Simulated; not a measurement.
# LuSn3, r2SCAN: a self-consistent calculation at fixed positions

Program: an electronic-structure code (development build), plane waves with its own PAW datasets. The cell is a known structure type with other elements put in, then strained and with its atoms displaced. It was generated, and needn't be a real material.

## Input

Lengths are in Å, energies in eV and positions fractional. Keys for the starting density, mixing and convergence are left out.

```yaml
crystal:
  lattice:
    - [4.587784, -0.116286, -0.024643]
    - [-0.116286, 4.756215, -0.04202]
    - [-0.024643, -0.04202, 4.481709]
  atoms:
    - { symbol: Lu, position: [0.006622, 0.986184, 0.93296] }
    - { symbol: Sn, position: [0.011968, 0.495648, 0.443129] }
    - { symbol: Sn, position: [0.496205, 0.008448, 0.457057] }
    - { symbol: Sn, position: [0.494595, 0.486164, 0.988954] }
kpoints:
  mp_grid: { grid: [4, 4, 4], shift: [0.0, 0.5, 0.0] }
magnetization:
  spin_polarized: false
scf:
  occupations: { method: gaussian, width: 0.0206 }
  lower_state_search: "off"
hamiltonian:
  pseudopotentials: { kind: paw }
  xc: r2scan
basis:
  ecutwfc: 500
```

## Result

- Free energy: -32860.5576 eV per cell, -8215.1394 eV per atom (its zero depends on the PAW datasets)
- Energy extrapolated to zero smearing: -32860.5571 eV per cell
- Valence electrons: 67
- k-points at the start of the run: 32
- Spin: not polarised

Electrons near each atom are the smooth valence density's integral over a sphere (radii in Å: Lu 1.40, Sn 1.40). The spheres may overlap, only waves up to 11 Å⁻¹ are summed, and the values aren't ionic charges.

| Atom | Electrons |
|---|---|
| Lu 1 | 22.82 |
| Sn 2 | 12.28 |
| Sn 3 | 12.31 |
| Sn 4 | 12.28 |

Long-wave Fourier components of the smooth valence density, as the integral over the cell of the density times exp(-iG·r), in electrons:

| h k l | d, Å | Re | Im |
|---|---|---|---|
| 0 1 0 | 4.751 | 9.96 | 0.00 |
| 1 0 0 | 4.583 | 9.89 | -2.30 |
| 0 0 1 | 4.481 | 9.09 | 2.60 |
| 1 -1 0 | 3.384 | 9.18 | -2.61 |
| 0 1 -1 | 3.291 | 8.15 | -6.13 |
| 0 1 1 | 3.230 | 6.50 | 8.70 |
| 1 0 -1 | 3.223 | 7.79 | -6.14 |
| 1 1 0 | 3.219 | 9.00 | 2.49 |
| 1 0 1 | 3.186 | 7.83 | 5.75 |
| 1 -1 1 | 2.707 | 37.0 | 9.15 |
| 1 -1 -1 | 2.694 | 34.8 | -14.0 |
| 1 1 -1 | 2.641 | 35.4 | -10.4 |
| 1 1 1 | 2.589 | 34.4 | 12.2 |
| 0 2 0 | 2.376 | 33.6 | 3.30 |

This state isn't known to be the ground state.
